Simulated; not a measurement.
# Tl4Ge12, a composed functional: a self-consistent calculation at fixed positions

Program: an electronic-structure code (development build), plane waves with its own PAW datasets. The cell is a known structure type with other elements put in, then strained and with its atoms displaced. It was generated, and needn't be a real material.

## Input

Lengths are in Å, energies in eV and positions fractional. Keys for the starting density, mixing and convergence are left out.

```yaml
crystal:
  lattice:
    - [6.336076, -0.022777, -0.066613]
    - [-0.027324, 7.496177, -0.024462]
    - [-0.055492, -0.016986, 5.415626]
  atoms:
    - { symbol: Tl, position: [0.360589, 0.263055, 0.04029] }
    - { symbol: Tl, position: [0.117835, 0.750793, 0.541362] }
    - { symbol: Tl, position: [0.864082, 0.234826, 0.464527] }
    - { symbol: Tl, position: [0.639545, 0.762751, 0.967013] }
    - { symbol: Ge, position: [0.155245, 0.053472, 0.326591] }
    - { symbol: Ge, position: [0.342475, 0.937861, 0.852879] }
    - { symbol: Ge, position: [0.675759, 0.433599, 0.134234] }
    - { symbol: Ge, position: [0.845904, 0.572017, 0.623112] }
    - { symbol: Ge, position: [0.842611, 0.915045, 0.656199] }
    - { symbol: Ge, position: [0.704198, 0.057965, 0.110965] }
    - { symbol: Ge, position: [0.31059, 0.585233, 0.881429] }
    - { symbol: Ge, position: [0.164065, 0.44027, 0.381424] }
    - { symbol: Ge, position: [0.522173, 0.231808, 0.616799] }
    - { symbol: Ge, position: [0.959462, 0.765492, 0.113683] }
    - { symbol: Ge, position: [0.040722, 0.240495, 0.909196] }
    - { symbol: Ge, position: [0.466532, 0.744746, 0.426452] }
kpoints:
  mp_grid: { grid: [3, 3, 4], shift: [0.0, 0.0, 0.0] }
magnetization:
  spin_polarized: false
scf:
  occupations: { method: gaussian, width: 0.0203 }
  lower_state_search: "off"
hamiltonian:
  pseudopotentials: { kind: paw }
  xc: { exchange: { pbe: 0.42, rpbe: 0.58 }, correlation: lyp }
basis:
  ecutwfc: 420
```

## Result

- Free energy: -97291.1206 eV per cell, -6080.6950 eV per atom (its zero depends on the PAW datasets)
- Energy extrapolated to zero smearing: -97291.1198 eV per cell
- Valence electrons: 220
- k-points at the start of the run: 19
- Spin: not polarised

Electrons near each atom are the smooth valence density's integral over a sphere (radii in Å: Tl 1.40, Ge 1.40). The spheres may overlap, only waves up to 11 Å⁻¹ are summed, and the values aren't ionic charges.

| Atom | Electrons |
|---|---|
| Tl 1 | 12.22 |
| Tl 2 | 12.49 |
| Tl 3 | 12.10 |
| Tl 4 | 12.32 |
| Ge 5 | 13.28 |
| Ge 6 | 13.33 |
| Ge 7 | 13.18 |
| Ge 8 | 13.48 |
| Ge 9 | 13.59 |
| Ge 10 | 13.35 |
| Ge 11 | 13.27 |
| Ge 12 | 13.23 |
| Ge 13 | 13.16 |
| Ge 14 | 13.55 |
| Ge 15 | 13.47 |
| Ge 16 | 13.17 |

Long-wave Fourier components of the smooth valence density, as its integral over the cell times exp(-iG·r), in electrons:

| h k l | d, Å | Re | Im |
|---|---|---|---|
| 0 1 0 | 7.496 | 5.01 | 4.99 |
| 1 0 0 | 6.335 | 7.66 | 0.77 |
| 0 0 1 | 5.415 | 3.21 | 1.90 |
| 1 -1 0 | 4.856 | 2.65 | 2.14 |
| 1 1 0 | 4.821 | -0.28 | 4.77 |
| 0 1 -1 | 4.403 | 15.4 | -6.16 |
| 0 1 1 | 4.376 | -5.45 | -1.73 |
| 1 0 -1 | 4.159 | -16.8 | 6.14 |
| 1 0 1 | 4.074 | -14.3 | -3.83 |
| 0 2 0 | 3.748 | -19.5 | -0.60 |
| 1 1 -1 | 3.637 | -3.65 | 6.52 |
| 1 -1 -1 | 3.636 | 14.1 | 10.2 |
| 1 -1 1 | 3.594 | 14.3 | -2.12 |
| 1 1 1 | 3.565 | -10.5 | -5.96 |

This state isn't known to be the ground state.
